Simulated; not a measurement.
# Ba2Cd2Sb2F2, a composed functional: a self-consistent calculation at fixed positions

Program: an electronic-structure code (development build), plane waves with its own PAW datasets. The cell is disordered. It was generated, and needn't be a real material.

## Input

Lengths are in Å, energies in eV and positions fractional. Keys for the starting density, mixing and convergence are left out.

```yaml
crystal:
  lattice:
    - [6.432284, 0.059264, 0.824666]
    - [1.001485, 6.719988, -0.537721]
    - [0.07089, 0.018362, 5.337764]
  atoms:
    - { symbol: Ba, position: [0.101681, 0.527671, 0.193887] }
    - { symbol: Ba, position: [0.663708, 0.418994, 0.793393] }
    - { symbol: Cd, position: [0.344557, 0.921365, 0.9426] }
    - { symbol: Cd, position: [0.783351, 0.948141, 0.056315] }
    - { symbol: Sb, position: [0.488206, 0.761568, 0.403224] }
    - { symbol: Sb, position: [0.979597, 0.985697, 0.529591] }
    - { symbol: F, position: [0.254155, 0.185218, 0.445779] }
    - { symbol: F, position: [0.7768, 0.279098, 0.262262] }
kpoints:
  mp_grid: { grid: [3, 3, 4], shift: [0.0, 0.0, 0.5] }
magnetization:
  spin_polarized: false
scf:
  occupations: { method: fermi_dirac }
  lower_state_search: "off"
hamiltonian:
  pseudopotentials: { kind: paw }
  xc: { exchange: { slater: 0.8, rpw86: 0.2 }, correlation: lyp }
basis:
  ecutwfc: 420
```

## Result

- Free energy: -41988.7241 eV per cell, -5248.5905 eV per atom (its zero depends on the PAW datasets)
- Energy extrapolated to zero smearing: -41988.6571 eV per cell
- Valence electrons: 104
- k-points at the start of the run: 18
- Spin: not polarised

Electrons near each atom are the smooth valence density's integral over a sphere (radii in Å: Ba 1.40, Cd 1.40, Sb 1.40, F 0.96). The spheres may overlap, only waves up to 11 Å⁻¹ are summed, and the values aren't ionic charges.

| Atom | Electrons |
|---|---|
| Ba 1 | 7.33 |
| Ba 2 | 7.32 |
| Cd 3 | 18.68 |
| Cd 4 | 18.73 |
| Sb 5 | 13.09 |
| Sb 6 | 12.97 |
| F 7 | 6.58 |
| F 8 | 6.61 |

Long-wave Fourier components of the smooth valence density, as its integral over the cell times exp(-iG·r), in electrons:

| h k l | d, Å | Re | Im |
|---|---|---|---|
| 0 1 0 | 6.713 | 34.8 | 13.8 |
| 1 0 0 | 6.341 | -3.42 | 5.24 |
| 0 0 1 | 5.261 | 7.46 | -13.3 |
| 1 1 0 | 5.020 | 9.39 | -12.7 |
| 1 0 1 | 4.393 | -0.45 | 3.37 |
| 0 1 -1 | 4.348 | 9.89 | 5.15 |
| 1 -1 0 | 4.286 | -1.78 | 12.2 |
| 0 1 1 | 3.961 | 11.0 | 9.54 |
| 1 0 -1 | 3.775 | -12.0 | 10.1 |
| 1 1 1 | 3.725 | -1.28 | 14.2 |
| 1 -1 1 | 3.628 | -2.14 | 2.28 |
| 1 1 -1 | 3.545 | -14.4 | 4.01 |
| 0 2 0 | 3.356 | 15.5 | 23.8 |
| 1 2 0 | 3.180 | 8.67 | -1.92 |

This state isn't known to be the ground state.
